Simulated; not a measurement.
# Sr4H4I4, r2SCAN: a self-consistent calculation at fixed positions

Program: an electronic-structure code (development build), plane waves with its own PAW datasets. The cell is strained, with displaced atoms. It was generated, and needn't be a real material.

## Input

Lengths are in Å, energies in eV and positions fractional. Keys for the starting density, mixing and convergence are left out.

```yaml
crystal:
  lattice:
    - [8.883065, 0.121212, 0.072942]
    - [0.060606, 4.325543, -0.008663]
    - [0.070506, -0.016746, 8.243057]
  atoms:
    - { symbol: Sr, position: [0.011522, 0.511429, 0.198488] }
    - { symbol: Sr, position: [0.499083, 0.490529, 0.219929] }
    - { symbol: Sr, position: [0.259356, 0.975153, 0.790746] }
    - { symbol: Sr, position: [0.737021, 0.037635, 0.805131] }
    - { symbol: H, position: [0.00654, 0.990635, 0.007915] }
    - { symbol: H, position: [0.511279, 0.009267, 0.001434] }
    - { symbol: H, position: [0.246133, 0.504857, 0.007353] }
    - { symbol: H, position: [0.749908, 0.499752, 0.001067] }
    - { symbol: I, position: [0.993909, 0.499254, 0.699239] }
    - { symbol: I, position: [0.49307, 0.547755, 0.699799] }
    - { symbol: I, position: [0.272206, 0.985232, 0.310228] }
    - { symbol: I, position: [0.744148, 0.938834, 0.286721] }
kpoints:
  mp_grid: { grid: [2, 4, 3], shift: [0.5, 0.0, 0.5] }
magnetization:
  spin_polarized: false
scf:
  occupations: { method: fermi_dirac }
  lower_state_search: "off"
hamiltonian:
  pseudopotentials: { kind: paw }
  xc: r2scan
basis:
  ecutwfc: 500
```

## Result

- Free energy: -44409.5391 eV per cell, -3700.7949 eV per atom (its zero depends on the PAW datasets)
- Energy extrapolated to zero smearing: -44409.5391 eV per cell
- Valence electrons: 112
- k-points at the start of the run: 12
- Spin: not polarised

Electrons near each atom are the smooth valence density's integral over a sphere (radii in Å: Sr 1.40, H 0.66, I 1.40). The spheres may overlap, only waves up to 11 Å⁻¹ are summed, and the values aren't ionic charges.

| Atom | Electrons |
|---|---|
| Sr 1 | 7.98 |
| Sr 2 | 8.04 |
| Sr 3 | 8.02 |
| Sr 4 | 7.99 |
| H 5 | 0.61 |
| H 6 | 0.62 |
| H 7 | 0.62 |
| H 8 | 0.62 |
| I 9 | 15.19 |
| I 10 | 15.26 |
| I 11 | 15.24 |
| I 12 | 15.23 |

Long-wave Fourier components of the smooth valence density, as its integral over the cell times exp(-iG·r), in electrons:

| h k l | d, Å | Re | Im |
|---|---|---|---|
| 1 0 0 | 8.880 | -4.01 | -0.59 |
| 0 0 1 | 8.242 | -5.38 | -0.36 |
| 1 0 1 | 6.092 | 1.99 | 4.23 |
| 1 0 -1 | 5.991 | 1.05 | 0.86 |
| 2 0 0 | 4.440 | 0.51 | 3.38 |
| 0 1 0 | 4.324 | -0.66 | 9.51 |
| 0 0 2 | 4.121 | -57.8 | 0.10 |
| 2 0 1 | 3.937 | -1.15 | 21.2 |
| 1 1 0 | 3.931 | -4.44 | -3.39 |
| 2 0 -1 | 3.881 | -0.81 | -25.9 |
| 1 -1 0 | 3.846 | -2.53 | 2.75 |
| 0 1 -1 | 3.836 | -1.81 | 19.8 |
| 0 1 1 | 3.822 | 3.40 | -25.3 |
| 1 0 2 | 3.762 | 4.70 | -4.42 |

This state isn't known to be the ground state.
